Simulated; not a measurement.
# O8Be6Sr2, r2SCAN: a self-consistent calculation at fixed positions

Program: an electronic-structure code (development build), plane waves with its own PAW datasets. The cell is strained, with displaced atoms. It was generated, and needn't be a real material.

## Input

Lengths are in Å, energies in eV and positions fractional. Keys for the starting density, mixing and convergence are left out.

```yaml
crystal:
  lattice:
    - [4.620447, 0.008942, 0.102338]
    - [-2.30248, 3.930067, -0.099851]
    - [0.198837, -0.109219, 8.952282]
  atoms:
    - { symbol: O, position: [0.699091, 0.338894, 0.240242] }
    - { symbol: O, position: [0.33612, 0.678881, 0.764684] }
    - { symbol: Be, position: [0.029606, 0.022062, 0.001455] }
    - { symbol: Be, position: [0.998732, 0.014061, 0.496638] }
    - { symbol: O, position: [0.650237, 0.992213, 0.998729] }
    - { symbol: O, position: [0.340733, 0.322308, 0.500722] }
    - { symbol: O, position: [0.984919, 0.655909, 0.006568] }
    - { symbol: O, position: [0.687424, 0.035578, 0.4936] }
    - { symbol: O, position: [0.335103, 0.311528, 0.006355] }
    - { symbol: O, position: [0.02033, 0.657054, 0.496458] }
    - { symbol: Sr, position: [0.325616, 0.656907, 0.249279] }
    - { symbol: Sr, position: [0.682635, 0.341448, 0.751542] }
    - { symbol: Be, position: [0.325008, 0.673508, 0.577963] }
    - { symbol: Be, position: [0.314571, 0.644905, 0.933076] }
    - { symbol: Be, position: [0.668682, 0.3421, 0.077543] }
    - { symbol: Be, position: [0.693741, 0.341153, 0.44323] }
kpoints:
  mp_grid: { grid: [5, 5, 2], shift: [0.5, 0.5, 0.0] }
magnetization:
  spin_polarized: false
scf:
  occupations: { method: fermi_dirac }
  lower_state_search: "off"
hamiltonian:
  pseudopotentials: { kind: paw }
  xc: r2scan
basis:
  ecutwfc: 500
```

## Result

- Free energy: -12243.7985 eV per cell, -765.2374 eV per atom (its zero depends on the PAW datasets)
- Energy extrapolated to zero smearing: -12243.7985 eV per cell
- Valence electrons: 80
- k-points at the start of the run: 26
- Spin: not polarised

Electrons near each atom are the smooth valence density's integral over a sphere (radii in Å: O 0.95, Be 1.31, Sr 1.40). The spheres may overlap, only waves up to 11 Å⁻¹ are summed, and the values aren't ionic charges.

| Atom | Electrons |
|---|---|
| O 1 | 5.84 |
| O 2 | 5.84 |
| Be 3 | 5.09 |
| Be 4 | 4.75 |
| O 5 | 5.86 |
| O 6 | 5.91 |
| O 7 | 5.94 |
| O 8 | 5.98 |
| O 9 | 6.00 |
| O 10 | 5.95 |
| Sr 11 | 8.07 |
| Sr 12 | 8.07 |
| Be 13 | 3.86 |
| Be 14 | 4.64 |
| Be 15 | 5.42 |
| Be 16 | 5.16 |

Long-wave Fourier components of the smooth valence density, as the integral over the cell of the density times exp(-iG·r), in electrons:

| h k l | d, Å | Re | Im |
|---|---|---|---|
| 0 0 1 | 8.944 | 1.10 | -0.80 |
| 0 0 2 | 4.472 | 13.2 | -0.01 |
| 1 0 0 | 3.990 | -9.80 | 0.54 |
| 1 -1 0 | 3.974 | -14.4 | -0.73 |
| 0 1 0 | 3.934 | -11.8 | -1.74 |
| 1 -1 1 | 3.702 | 1.05 | -0.40 |
| 1 0 1 | 3.679 | -1.15 | -0.81 |
| 0 1 -1 | 3.634 | 0.42 | 0.74 |
| 1 0 -1 | 3.609 | -1.50 | 1.11 |
| 0 1 1 | 3.568 | -0.57 | 1.97 |
| 1 -1 -1 | 3.565 | 0.47 | -0.82 |
| 1 -1 2 | 3.048 | 7.78 | -2.28 |
| 1 0 2 | 3.016 | 8.83 | -0.95 |
| 0 1 -2 | 2.990 | 11.5 | -2.56 |

This state isn't known to be the ground state.
